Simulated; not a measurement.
# Hg2P2O8Li2Pt, a composed functional: a self-consistent calculation at fixed positions

Program: an electronic-structure code (development build), plane waves with its own PAW datasets. The cell is a crystal's, with a point defect. It was generated, and needn't be a real material.

## Input

Lengths are in Å, energies in eV and positions fractional. Keys for the starting density, mixing and convergence are left out.

```yaml
crystal:
  lattice:
    - [4.771229, -0.015388, 0.036406]
    - [-0.015388, 4.805887, -0.041431]
    - [0.063795, -0.0726, 8.271554]
  atoms:
    - { symbol: Hg, position: [0.501684, 0.006804, 0.145026] }
    - { symbol: Hg, position: [0.021338, 0.528778, 0.855532] }
    - { symbol: P, position: [0.993779, 0.507627, 0.260387] }
    - { symbol: P, position: [0.485726, 0.004272, 0.739845] }
    - { symbol: O, position: [0.161332, 0.315208, 0.140155] }
    - { symbol: O, position: [0.315672, 0.80653, 0.865103] }
    - { symbol: O, position: [0.788221, 0.669919, 0.146851] }
    - { symbol: O, position: [0.694999, 0.160455, 0.864482] }
    - { symbol: O, position: [0.189762, 0.699433, 0.354245] }
    - { symbol: O, position: [0.682171, 0.822558, 0.659802] }
    - { symbol: O, position: [0.804345, 0.275966, 0.356166] }
    - { symbol: O, position: [0.280384, 0.192946, 0.621956] }
    - { symbol: Li, position: [0.500265, 0.529003, 0.496024] }
    - { symbol: Li, position: [0.993031, 0.007547, 0.516527] }
    - { symbol: Pt, position: [0.490987, 0.47196, 0.024923] }
kpoints:
  mp_grid: { grid: [4, 4, 2], shift: [0.0, 0.5, 0.0] }
magnetization:
  spin_polarized: false
scf:
  occupations: { method: fermi_dirac, width: 0.0874 }
  lower_state_search: "off"
hamiltonian:
  pseudopotentials: { kind: paw }
  xc: { exchange: { b88: 0.6, pbe: 0.4 }, correlation: pbe }
total_charge: 1
basis:
  ecutwfc: 420
```

## Result

- Free energy: -46700.7334 eV per cell, -3113.3822 eV per atom (its zero depends on the PAW datasets)
- Energy extrapolated to zero smearing: -46700.6528 eV per cell
- Valence electrons: 121
- k-points at the start of the run: 16
- Spin: not polarised

Electrons near each atom are the smooth valence density's integral over a sphere (radii in Å: Hg 1.40, P 1.39, O 0.95, Li 1.40, Pt 1.40). The spheres may overlap, only waves up to 11 Å⁻¹ are summed, and the values aren't ionic charges.

| Atom | Electrons |
|---|---|
| Hg 1 | 18.65 |
| Hg 2 | 18.64 |
| P 3 | 9.03 |
| P 4 | 8.95 |
| O 5 | 5.91 |
| O 6 | 5.87 |
| O 7 | 5.90 |
| O 8 | 5.75 |
| O 9 | 5.85 |
| O 10 | 5.98 |
| O 11 | 5.74 |
| O 12 | 5.70 |
| Li 13 | 2.79 |
| Li 14 | 3.25 |
| Pt 15 | 17.35 |

Long-wave Fourier components of the smooth valence density, as its integral over the cell times exp(-iG·r), in electrons:

| h k l | d, Å | Re | Im |
|---|---|---|---|
| 0 0 1 | 8.270 | 33.7 | -3.07 |
| 0 1 0 | 4.805 | -12.1 | -0.22 |
| 1 0 0 | 4.771 | -13.9 | -2.37 |
| 0 1 -1 | 4.186 | -9.96 | 4.09 |
| 1 0 1 | 4.160 | -11.9 | 9.19 |
| 0 0 2 | 4.135 | -3.71 | -4.13 |
| 0 1 1 | 4.124 | -17.8 | -4.31 |
| 1 0 -1 | 4.105 | -15.7 | -10.5 |
| 1 -1 0 | 3.396 | -20.9 | 1.45 |
| 1 1 0 | 3.375 | -19.3 | 5.87 |
| 1 -1 1 | 3.167 | -11.1 | -1.98 |
| 0 1 -2 | 3.162 | -5.97 | 15.7 |
| 1 0 2 | 3.148 | -9.75 | 25.0 |
| 1 1 -1 | 3.126 | -5.70 | 7.73 |

This state isn't known to be the ground state.
